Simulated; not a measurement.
# Sr2H2I2, PBE with spin-orbit coupling: a self-consistent calculation at fixed positions

Program: an electronic-structure code (development build), plane waves with its own PAW datasets. The cell is strained, with displaced atoms. It was generated, and needn't be a real material.

## Input

Lengths are in Å, energies in eV and positions fractional. Keys for the starting density, mixing and convergence are left out.

```yaml
crystal:
  lattice:
    - [4.545503, 0.095677, -0.164838]
    - [0.095677, 4.245517, 0.061928]
    - [-0.318664, 0.119718, 8.55296]
  atoms:
    - { symbol: Sr, position: [0.038161, 0.464014, 0.19513] }
    - { symbol: Sr, position: [0.491497, 0.029419, 0.804969] }
    - { symbol: H, position: [0.036614, 0.04254, 0.992477] }
    - { symbol: H, position: [0.508529, 0.468244, 0.000336] }
    - { symbol: I, position: [0.03713, 0.540352, 0.70273] }
    - { symbol: I, position: [0.49189, 0.001603, 0.297233] }
kpoints:
  mp_grid: { grid: [4, 4, 2], shift: [0.5, 0.0, 0.0] }
magnetization:
  noncollinear: true
  spin_orbit: true
scf:
  occupations: { method: fermi_dirac }
hamiltonian:
  pseudopotentials: { kind: paw_fr }
  xc: pbe
basis:
  ecutwfc: 420
```

## Result

- Free energy: -22158.8132 eV per cell, -3693.1355 eV per atom (its zero depends on the PAW datasets)
- Energy extrapolated to zero smearing: -22158.8132 eV per cell
- Valence electrons: 56
- k-points at the start of the run: 16
- Spin: spinor wavefunctions, with every site's spin moment under 0.01 μB

Electrons near each atom are the smooth valence density's integral over a sphere (radii in Å: Sr 1.40, H 0.66, I 1.40). The spheres may overlap, only waves up to 11 Å⁻¹ are summed, and the values aren't ionic charges.

| Atom | Electrons |
|---|---|
| Sr 1 | 8.04 |
| Sr 2 | 8.02 |
| H 3 | 0.61 |
| H 4 | 0.61 |
| I 5 | 15.21 |
| I 6 | 15.22 |

Long-wave Fourier components of the smooth valence density, as its integral over the cell times exp(-iG·r), in electrons:

| h k l | d, Å | Re | Im |
|---|---|---|---|
| 0 0 1 | 8.533 | -1.19 | 0.05 |
| 1 0 0 | 4.533 | -0.55 | -5.91 |
| 0 0 2 | 4.266 | -29.2 | 0.09 |
| 0 1 0 | 4.241 | 0.45 | 0.04 |
| 1 0 -1 | 4.132 | -1.12 | -12.2 |
| 1 0 1 | 3.885 | 1.10 | 12.5 |
| 0 1 1 | 3.846 | -3.38 | -14.2 |
| 0 1 -1 | 3.752 | 3.12 | 9.82 |
| 1 0 -2 | 3.229 | 1.99 | 21.8 |
| 1 1 0 | 3.169 | -28.2 | 4.95 |
| 0 1 2 | 3.055 | 1.09 | 16.4 |
| 1 -1 0 | 3.029 | -27.5 | -0.02 |
| 1 1 -1 | 2.999 | 9.41 | -2.52 |
| 1 0 2 | 2.997 | -1.25 | -13.6 |

This state isn't known to be the ground state.
